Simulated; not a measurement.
# Cr6CdOs, PBE +U: a self-consistent calculation at fixed positions

Program: an electronic-structure code (development build), plane waves with its own PAW datasets. The cell is a crystal's, with a point defect. It was generated, and needn't be a real material.

## Input

Lengths are in Å, energies in eV and positions fractional. Keys for the starting density, mixing and convergence are left out.

```yaml
crystal:
  lattice:
    - [4.915371, -6.7e-05, 0.018186]
    - [-6.7e-05, 4.875687, 0.028911]
    - [0.018186, 0.028911, 4.836008]
  atoms:
    - { symbol: Cr, position: [0.235633, 0.976396, 0.50555] }
    - { symbol: Cr, position: [0.491953, 0.745332, 0.97547] }
    - { symbol: Cr, position: [0.747898, 0.978489, 0.494843] }
    - { symbol: Cr, position: [0.511088, 0.268065, 0.997538] }
    - { symbol: Cr, position: [0.030585, 0.482613, 0.729707] }
    - { symbol: Cr, position: [0.033442, 0.498134, 0.268061] }
    - { symbol: Cd, position: [0.006675, 0.007146, 0.00608] }
    - { symbol: Os, position: [0.488125, 0.519335, 0.475536] }
kpoints:
  mp_grid: { grid: [4, 4, 4], shift: [0.5, 0.5, 0.5] }
magnetization:
  spin_polarized: false
scf:
  occupations: { method: fermi_dirac, width: 0.0102 }
  lower_state_search: "off"
hamiltonian:
  pseudopotentials: { kind: paw }
  xc: pbe
  hubbard:
    projectors: all-electron-ortho-atomic
    sites: [{ species: Cr, l: d, u_eff: 4.81 }]
basis:
  ecutwfc: 420
```

## Result

- Free energy: -39869.2570 eV per cell, -4983.6571 eV per atom (its zero depends on the PAW datasets)
- Energy extrapolated to zero smearing: -39869.2565 eV per cell
- Valence electrons: 120
- k-points at the start of the run: 32
- Spin: not polarised

Electrons near each atom are the smooth valence density's integral over a sphere (radii in Å: Cr 1.40, Cd 1.40, Os 1.40). The spheres may overlap, only waves up to 11 Å⁻¹ are summed, and the values aren't ionic charges.

| Atom | Electrons |
|---|---|
| Cr 1 | 13.54 |
| Cr 2 | 13.53 |
| Cr 3 | 13.44 |
| Cr 4 | 13.47 |
| Cr 5 | 13.58 |
| Cr 6 | 13.64 |
| Cd 7 | 19.23 |
| Os 8 | 15.00 |

Eigenvalues of the Hubbard occupation matrices (for one spin):

- Cr 1 3d: 0.15 0.26 0.43 0.85 0.89
- Cr 2 3d: 0.14 0.21 0.61 0.76 0.89
- Cr 3 3d: 0.13 0.22 0.47 0.84 0.90
- Cr 4 3d: 0.10 0.20 0.68 0.78 0.84
- Cr 5 3d: 0.13 0.26 0.58 0.79 0.86
- Cr 6 3d: 0.15 0.25 0.52 0.79 0.88

Long-wave Fourier components of the smooth valence density, as its integral over the cell times exp(-iG·r), in electrons:

| h k l | d, Å | Re | Im |
|---|---|---|---|
| 1 0 0 | 4.915 | 4.65 | -6.15 |
| 0 1 0 | 4.875 | 2.36 | 2.78 |
| 0 0 1 | 4.836 | 1.35 | -0.58 |
| 1 -1 0 | 3.462 | 5.95 | 7.38 |
| 1 1 0 | 3.461 | 8.33 | 1.17 |
| 1 0 1 | 3.460 | 1.69 | 0.18 |
| 0 1 1 | 3.454 | 5.29 | -3.68 |
| 1 0 -1 | 3.434 | 0.81 | 1.45 |
| 0 1 -1 | 3.413 | 5.75 | -5.74 |
| 1 1 1 | 2.833 | 11.0 | -2.88 |
| 1 -1 -1 | 2.819 | 7.54 | -0.57 |
| 1 -1 1 | 2.811 | 5.38 | -3.83 |
| 1 1 -1 | 2.796 | 5.47 | 0.49 |
| 2 0 0 | 2.458 | 33.5 | -8.23 |

This state isn't known to be the ground state.
